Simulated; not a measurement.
# Sr2H2Br2, r2SCAN: a self-consistent calculation at fixed positions

Program: an electronic-structure code (development build), plane waves with its own PAW datasets. The cell is strained, with displaced atoms. It was generated, and needn't be a real material. It carries a charge of +2 e.

## Input

Lengths are in Å, energies in eV and positions fractional. Keys for the starting density, mixing and convergence are left out.

```yaml
crystal:
  lattice:
    - [4.185727, -0.017713, -0.012271]
    - [-0.017713, 4.21204, -0.05598]
    - [-0.021029, -0.095933, 7.413992]
  atoms:
    - { symbol: Sr, position: [0.009512, 0.506029, 0.173801] }
    - { symbol: Sr, position: [0.484313, 0.947619, 0.841208] }
    - { symbol: H, position: [0.988681, 0.005086, 0.993485] }
    - { symbol: H, position: [0.533357, 0.433242, 0.022431] }
    - { symbol: Br, position: [0.99337, 0.518257, 0.675215] }
    - { symbol: Br, position: [0.518212, 0.99894, 0.320658] }
kpoints:
  mp_grid: { grid: [4, 4, 3], shift: [0.0, 0.5, 0.5] }
magnetization:
  spin_polarized: false
scf:
  occupations: { method: gaussian, width: 0.294 }
  lower_state_search: "off"
hamiltonian:
  pseudopotentials: { kind: paw }
  xc: r2scan
total_charge: 2
basis:
  ecutwfc: 500
```

## Result

- Free energy: -12745.1943 eV per cell, -2124.1991 eV per atom (its zero depends on the PAW datasets)
- Energy extrapolated to zero smearing: -12745.0955 eV per cell
- Valence electrons: 34
- k-points at the start of the run: 24
- Spin: not polarised

Electrons near each atom are the smooth valence density's integral over a sphere (radii in Å: Sr 1.40, H 0.66, Br 1.40). The spheres may overlap, only waves up to 11 Å⁻¹ are summed, and the values aren't ionic charges.

| Atom | Electrons |
|---|---|
| Sr 1 | 7.93 |
| Sr 2 | 7.93 |
| H 3 | 0.57 |
| H 4 | 0.57 |
| Br 5 | 5.83 |
| Br 6 | 5.82 |

Long-wave Fourier components of the smooth valence density, as the integral over the cell of the density times exp(-iG·r), in electrons:

| h k l | d, Å | Re | Im |
|---|---|---|---|
| 0 0 1 | 7.412 | 4.97 | -0.55 |
| 0 1 0 | 4.211 | -0.23 | 2.46 |
| 1 0 0 | 4.186 | 0.08 | -0.06 |
| 0 0 2 | 3.706 | -8.90 | 0.23 |
| 0 1 -1 | 3.703 | 2.27 | -2.26 |
| 1 0 -1 | 3.654 | -0.97 | 2.27 |
| 1 0 1 | 3.635 | -0.08 | -3.23 |
| 0 1 1 | 3.621 | -1.30 | 3.34 |
| 1 -1 0 | 2.981 | -13.2 | 0.70 |
| 1 1 0 | 2.956 | -12.6 | -0.77 |
| 0 1 -2 | 2.819 | 1.77 | -12.6 |
| 1 0 -2 | 2.783 | -0.65 | 11.1 |
| 1 -1 1 | 2.780 | -1.19 | 0.57 |
| 1 1 -1 | 2.767 | -2.64 | -1.23 |

This state isn't known to be the ground state.
